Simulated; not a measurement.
# Pr2TiO4, PBE +U: a self-consistent calculation at fixed positions

Program: an electronic-structure code (development build), plane waves with its own PAW datasets. The cell is a known structure type with other elements put in, at an estimated volume. It was generated, and needn't be a real material.

## Input

Lengths are in Å, energies in eV and positions fractional. Keys for the starting density, mixing and convergence are left out.

```yaml
crystal:
  lattice:
    - [0.0, 3.80435937, 0.0]
    - [3.80435937, 0.0, 0.0]
    - [1.90217968, 1.90217968, -6.17081932]
  atoms:
    - { symbol: Pr, position: [0.355, 0.355, 0.29] }
    - { symbol: Pr, position: [0.645, 0.645, 0.71] }
    - { symbol: Ti, position: [0.0, 0.0, 0.0] }
    - { symbol: O, position: [0.5, 0.0, 0.0] }
    - { symbol: O, position: [0.0, 0.5, 0.0] }
    - { symbol: O, position: [0.152, 0.152, 0.696] }
    - { symbol: O, position: [0.848, 0.848, 0.304] }
kpoints:
  mp_grid: { grid: [5, 5, 3], shift: [0.5, 0.5, 0.5] }
magnetization:
  spin_polarized: true
scf:
  occupations: { method: methfessel_paxton, width: 0.2092 }
hamiltonian:
  pseudopotentials: { kind: paw }
  xc: pbe
  hubbard:
    projectors: all-electron-ortho-atomic
    sites:
      - { species: Pr, l: f, u: 4.01, j: 0.64 }
      - { species: Ti, l: d, u: 2.23, j: 0.75 }
basis:
  ecutwfc: 420
```

## Result

- Free energy: -18647.2964 eV per cell, -2663.8995 eV per atom (its zero depends on the PAW datasets)
- Energy extrapolated to zero smearing: -18647.2941 eV per cell
- Valence electrons: 62
- k-points at the start of the run: 38 (the crystal's symmetry wasn't imposed)
- Spin: collinear
- Total spin moment of the cell: about 5.5 μB

Electrons near each atom are the smooth valence density's integral over a sphere (radii in Å: Pr 1.40, Ti 1.40, O 0.95). The spheres may overlap, only waves up to 11 Å⁻¹ are summed, and the values aren't ionic charges. The spin moments are the program's own, from other spheres that don't overlap.

| Atom | Electrons | Spin moment, μB |
|---|---|---|
| Pr 1 | 10.60 | 2.45 |
| Pr 2 | 10.60 | 2.45 |
| Ti 3 | 12.84 | 0.02 |
| O 4 | 5.84 | -0.01 |
| O 5 | 5.84 | -0.01 |
| O 6 | 5.73 | -0.03 |
| O 7 | 5.73 | -0.03 |

Long-wave Fourier components of the smooth valence density, as its integral over the cell times exp(-iG·r), in electrons:

| h k l | d, Å | Re | Im |
|---|---|---|---|
| 0 0 1 | 6.171 | 12.8 | 0.00 |
| 0 1 0 | 3.636 | 5.14 | 0.00 |
| 1 0 0 | 3.636 | 5.14 | 0.00 |
| 0 1 1 | 3.636 | 5.14 | 0.01 |
| 1 0 1 | 3.636 | 5.14 | -0.01 |
| 0 0 2 | 3.085 | -1.17 | 0.00 |
| 0 1 -1 | 2.793 | 8.13 | -0.02 |
| 1 0 -1 | 2.793 | 8.13 | 0.02 |
| 0 1 2 | 2.793 | 8.10 | 0.01 |
| 1 0 2 | 2.793 | 8.10 | -0.01 |
| 1 1 1 | 2.690 | 16.5 | 0.00 |
| 1 -1 0 | 2.690 | 16.5 | 0.00 |
| 1 1 0 | 2.466 | -6.46 | 0.00 |
| 1 -1 1 | 2.466 | -6.44 | 0.01 |

This state isn't known to be the ground state. An open f shell has many self-consistent states, and a run often ends in a higher one.
